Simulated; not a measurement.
# Bi4O8Cl2Gd2, revPBE: a self-consistent calculation at fixed positions

Program: an electronic-structure code (development build), plane waves with its own PAW datasets. The cell is a slab in vacuum. It was generated, and needn't be a real material.

## Input

Lengths are in Å, energies in eV and positions fractional. Keys for the starting density, mixing and convergence are left out.

```yaml
crystal:
  lattice:
    - [5.511594, 0.0, 0.0]
    - [0.039164, -9.070302, 0.0]
    - [0.0, 0.0, 14.264255]
  atoms:
    - { symbol: Bi, position: [0.136419, 0.713597, 0.131198] }
    - { symbol: Bi, position: [0.579217, 0.700074, 0.341179] }
    - { symbol: Bi, position: [0.130003, 0.274503, 0.155831] }
    - { symbol: Bi, position: [0.573402, 0.269971, 0.339168] }
    - { symbol: O, position: [0.37297, 0.838231, 0.044036] }
    - { symbol: O, position: [0.845396, 0.814969, 0.240394] }
    - { symbol: O, position: [0.852577, 0.829068, 0.04188] }
    - { symbol: O, position: [0.339296, 0.828198, 0.228402] }
    - { symbol: O, position: [0.360251, 0.164158, 0.052093] }
    - { symbol: O, position: [0.841228, 0.126341, 0.245909] }
    - { symbol: O, position: [0.848858, 0.161985, 0.047898] }
    - { symbol: O, position: [0.365569, 0.156446, 0.236648] }
    - { symbol: Cl, position: [0.647747, 0.489709, 0.140501] }
    - { symbol: Cl, position: [0.099041, 0.474607, 0.326278] }
    - { symbol: Gd, position: [0.640619, 0.973596, 0.148458] }
    - { symbol: Gd, position: [0.090958, 0.982014, 0.351783] }
kpoints:
  mp_grid: { grid: [3, 2, 1], shift: [0.5, 0.0, 0.0] }
magnetization:
  spin_polarized: false
scf:
  occupations: { method: fermi_dirac }
  lower_state_search: "off"
hamiltonian:
  pseudopotentials: { kind: paw }
  xc: revpbe
basis:
  ecutwfc: 420
```

## Result

- Free energy: -75006.0926 eV per cell, -4687.8808 eV per atom (its zero depends on the PAW datasets)
- Energy extrapolated to zero smearing: -75005.2128 eV per cell
- Valence electrons: 158
- k-points at the start of the run: 4
- Spin: not polarised

Electrons near each atom are the smooth valence density's integral over a sphere (radii in Å: Bi 1.40, O 0.95, Cl 1.28, Gd 1.40). The spheres may overlap, only waves up to 11 Å⁻¹ are summed, and the values aren't ionic charges.

| Atom | Electrons |
|---|---|
| Bi 1 | 12.83 |
| Bi 2 | 12.61 |
| Bi 3 | 12.78 |
| Bi 4 | 12.68 |
| O 5 | 5.44 |
| O 6 | 5.60 |
| O 7 | 5.40 |
| O 8 | 5.66 |
| O 9 | 5.36 |
| O 10 | 5.61 |
| O 11 | 5.30 |
| O 12 | 5.71 |
| Cl 13 | 6.13 |
| Cl 14 | 6.16 |
| Gd 15 | 15.82 |
| Gd 16 | 15.74 |

Long-wave Fourier components of the smooth valence density, as its integral over the cell times exp(-iG·r), in electrons:

| h k l | d, Å | Re | Im |
|---|---|---|---|
| 0 0 1 | 14.264 | 28.6 | -117 |
| 0 1 0 | 9.070 | 33.2 | 4.00 |
| 0 1 1 | 7.654 | 12.6 | -19.0 |
| 0 1 -1 | 7.654 | 9.58 | 25.0 |
| 0 0 2 | 7.132 | -34.5 | -18.3 |
| 0 1 2 | 5.606 | -0.69 | -4.34 |
| 0 1 -2 | 5.606 | -5.57 | 9.70 |
| 1 0 0 | 5.511 | -2.61 | -0.57 |
| 1 0 1 | 5.141 | 2.02 | 1.80 |
| 1 0 -1 | 5.141 | 2.98 | -2.78 |
| 0 0 3 | 4.755 | 12.3 | -18.4 |
| 1 1 0 | 4.719 | 0.80 | 4.13 |
| 1 -1 0 | 4.701 | 4.10 | 2.98 |
| 0 2 0 | 4.535 | -21.7 | 2.62 |

This state isn't known to be the ground state.
